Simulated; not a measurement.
# LiSr3, r2SCAN: a self-consistent calculation at fixed positions

Program: an electronic-structure code (development build), plane waves with its own PAW datasets. The system is an isolated atom, molecule or cluster in a periodic box.

## Input

Lengths are in Å, energies in eV and positions fractional. Keys for the starting density, mixing and convergence are left out.

```yaml
crystal:
  lattice:
    - [13.537827, 0.0, 0.0]
    - [0.0, 13.141604, 0.0]
    - [0.0, 0.0, 14.945726]
  atoms:
    - { symbol: Li, position: [0.405323526, 0.400627326, 0.435313382] }
    - { symbol: Sr, position: [0.611098156, 0.450482732, 0.511904235] }
    - { symbol: Sr, position: [0.480431249, 0.599372674, 0.352266977] }
    - { symbol: Sr, position: [0.388901844, 0.422324026, 0.647733023] }
kpoints:
  mp_grid: { grid: [1, 1, 1], shift: [0.0, 0.0, 0.0] }
magnetization:
  spin_polarized: false
scf:
  occupations: { method: gaussian, width: 0.0221 }
  lower_state_search: "off"
hamiltonian:
  pseudopotentials: { kind: paw }
  xc: r2scan
total_charge: 1
basis:
  ecutwfc: 500
```

## Result

- Free energy: -10862.2332 eV per cell, -2715.5583 eV per atom (its zero depends on the PAW datasets)
- Energy extrapolated to zero smearing: -10862.2332 eV per cell
- Valence electrons: 32
- k-points at the start of the run: 1
- Spin: not polarised

Electrons near each atom are the smooth valence density's integral over a sphere (radii in Å: Li 1.40, Sr 1.40). The spheres may overlap, only waves up to 11 Å⁻¹ are summed, and the values aren't ionic charges.

| Atom | Electrons |
|---|---|
| Li 1 | 2.48 |
| Sr 2 | 7.97 |
| Sr 3 | 7.94 |
| Sr 4 | 7.93 |

Long-wave Fourier components of the smooth valence density, as its integral over the cell times exp(-iG·r), in electrons:

| h k l | d, Å | Re | Im |
|---|---|---|---|
| 0 0 1 | 14.946 | -23.3 | -0.44 |
| 1 0 0 | 13.538 | -25.7 | -2.55 |
| 0 1 0 | 13.142 | -26.8 | -3.47 |
| 1 0 1 | 10.034 | 21.0 | 1.74 |
| 1 0 -1 | 10.034 | 15.9 | -2.03 |
| 0 1 1 | 9.869 | 26.7 | 3.44 |
| 0 1 -1 | 9.869 | 12.8 | 3.68 |
| 1 1 0 | 9.430 | 20.3 | 3.28 |
| 1 -1 0 | 9.430 | 22.7 | 0.07 |
| 1 1 1 | 7.975 | -23.4 | -4.64 |
| 1 1 -1 | 7.975 | -7.10 | 1.54 |
| 1 -1 1 | 7.975 | -12.3 | 3.53 |
| 1 -1 -1 | 7.975 | -19.7 | 1.84 |
| 0 0 2 | 7.473 | 5.79 | 0.69 |

This state isn't known to be the ground state.
